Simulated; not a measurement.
# Mn2S2Te, a composed functional: a self-consistent calculation at fixed positions

Program: an electronic-structure code (development build), plane waves with its own PAW datasets. The cell is a known structure type with other elements put in, at an estimated volume. It was generated, and needn't be a real material.

## Input

Lengths are in Å, energies in eV and positions fractional. Keys for the starting density, mixing and convergence are left out.

```yaml
crystal:
  lattice:
    - [4.14746621, 0.0, 0.0]
    - [-2.07373261, 3.59181334, 0.0]
    - [0.0, 0.0, 6.92239795]
  atoms:
    - { symbol: Mn, position: [0.3333, 0.6667, 0.26589], spin: 4.5 }
    - { symbol: Mn, position: [0.6667, 0.3333, 0.73411], spin: 4.5 }
    - { symbol: S, position: [0.3333, 0.6667, 0.63633] }
    - { symbol: S, position: [0.6667, 0.3333, 0.36367] }
    - { symbol: Te, position: [0.0, 0.0, 0.0] }
kpoints:
  mp_grid: { grid: [3, 3, 2], shift: [0, 0, 0] }
magnetization:
  spin_polarized: true
scf:
  occupations: { method: fermi_dirac }
hamiltonian:
  pseudopotentials: { kind: paw }
  xc:
    exchange: pbe
    correlation: pbe
    exx: { coeff: 0.386, omega: 0.239 }
basis:
  ecutwfc: 420
```

## Result

The hybrid ran on the mesh above. Its free energy and density were then corrected to a 5×5×3 mesh, by adding the change that a PBE run showed between the two meshes.

- Free energy: -16591.4133 eV per cell, -3318.2827 eV per atom (its zero depends on the PAW datasets)
- Valence electrons: 58
- k-points at the start of the run: 8
- Spin: collinear
- Total spin moment of the cell: about 8.0 μB

Electrons near each atom are the smooth valence density's integral over a sphere (radii in Å: Mn 1.40, S 1.32, Te 1.40). The spheres may overlap, only waves up to 11 Å⁻¹ are summed, and the values aren't ionic charges. The spin moments are the program's own, from other spheres that don't overlap.

| Atom | Electrons | Spin moment, μB |
|---|---|---|
| Mn 1 | 13.98 | 4.33 |
| Mn 2 | 13.98 | 4.33 |
| S 3 | 5.40 | -0.25 |
| S 4 | 5.40 | -0.25 |
| Te 5 | 14.05 | -0.59 |

Long-wave Fourier components of the smooth valence density, as its integral over the cell times exp(-iG·r), in electrons:

| h k l | d, Å | Re | Im |
|---|---|---|---|
| 0 0 1 | 6.922 | 4.66 | 0.00 |
| 0 1 0 | 3.592 | -3.95 | 0.00 |
| 1 0 0 | 3.592 | -3.95 | 0.00 |
| 1 -1 0 | 3.592 | -3.96 | 0.00 |
| 0 0 2 | 3.461 | -12.2 | 0.00 |
| 0 1 1 | 3.188 | 27.3 | 0.00 |
| 0 1 -1 | 3.188 | -1.65 | 0.00 |
| 1 0 1 | 3.188 | -1.65 | 0.00 |
| 1 0 -1 | 3.188 | 27.3 | 0.00 |
| 1 -1 1 | 3.188 | 27.3 | 0.00 |
| 1 -1 -1 | 3.188 | -1.64 | 0.00 |
| 0 1 2 | 2.492 | 16.8 | 0.00 |
| 0 1 -2 | 2.492 | 17.1 | 0.00 |
| 1 0 2 | 2.492 | 17.1 | 0.00 |

This state isn't known to be the ground state.
